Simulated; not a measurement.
# Y2O4Cu2, a composed functional: a self-consistent calculation at fixed positions

Program: an electronic-structure code (development build), plane waves with its own PAW datasets. The cell is disordered. It was generated, and needn't be a real material.

## Input

Lengths are in Å, energies in eV and positions fractional. Keys for the starting density, mixing and convergence are left out.

```yaml
crystal:
  lattice:
    - [5.695983, -0.211493, 0.261224]
    - [0.209087, 4.899621, 0.286305]
    - [-0.638044, -0.327966, 4.652484]
  atoms:
    - { symbol: "Y", position: [0.306116, 0.15011, 0.424839] }
    - { symbol: "Y", position: [0.728452, 0.224868, 0.976365] }
    - { symbol: O, position: [0.690461, 0.425363, 0.475618] }
    - { symbol: O, position: [0.455289, 0.638536, 0.58236] }
    - { symbol: O, position: [0.235532, 0.78497, 0.787703] }
    - { symbol: O, position: [0.31727, 0.44342, 0.883971] }
    - { symbol: Cu, position: [0.081836, 0.647309, 0.16788] }
    - { symbol: Cu, position: [0.772702, 0.859526, 0.479022] }
kpoints:
  mp_grid: { grid: [3, 4, 4], shift: [0.0, 0.5, 0.5] }
magnetization:
  spin_polarized: false
scf:
  occupations: { method: fermi_dirac, width: 0.0149 }
  lower_state_search: "off"
hamiltonian:
  pseudopotentials: { kind: paw }
  xc: { exchange: pbe, correlation: none }
basis:
  ecutwfc: 420
```

## Result

- Free energy: -22998.5592 eV per cell, -2874.8199 eV per atom (its zero depends on the PAW datasets)
- Energy extrapolated to zero smearing: -22998.5573 eV per cell
- Valence electrons: 84
- k-points at the start of the run: 24
- Spin: not polarised

Electrons near each atom are the smooth valence density's integral over a sphere (radii in Å: Y 1.40, O 0.95, Cu 1.40). The spheres may overlap, only waves up to 11 Å⁻¹ are summed, and the values aren't ionic charges.

| Atom | Electrons |
|---|---|
| Y 1 | 8.71 |
| Y 2 | 8.69 |
| O 3 | 5.52 |
| O 4 | 5.44 |
| O 5 | 5.44 |
| O 6 | 5.48 |
| Cu 7 | 18.35 |
| Cu 8 | 18.37 |

Long-wave Fourier components of the smooth valence density, as the integral over the cell of the density times exp(-iG·r), in electrons:

| h k l | d, Å | Re | Im |
|---|---|---|---|
| 1 0 0 | 5.684 | 4.59 | 2.20 |
| 0 1 0 | 4.912 | -5.71 | 17.6 |
| 0 0 1 | 4.689 | -12.3 | -8.72 |
| 1 0 -1 | 3.783 | 9.25 | -1.22 |
| 1 1 0 | 3.729 | 0.25 | 25.9 |
| 1 -1 0 | 3.704 | -3.45 | -1.86 |
| 1 0 1 | 3.471 | 10.7 | -29.7 |
| 0 1 -1 | 3.421 | -18.2 | -10.9 |
| 0 1 1 | 3.363 | -7.17 | -5.69 |
| 1 1 -1 | 3.024 | 1.35 | -4.31 |
| 1 -1 -1 | 2.971 | -16.8 | -10.3 |
| 1 -1 1 | 2.846 | -34.2 | 3.12 |
| 2 0 0 | 2.842 | -21.2 | -4.47 |
| 1 1 1 | 2.823 | 23.5 | 17.9 |

This state isn't known to be the ground state.
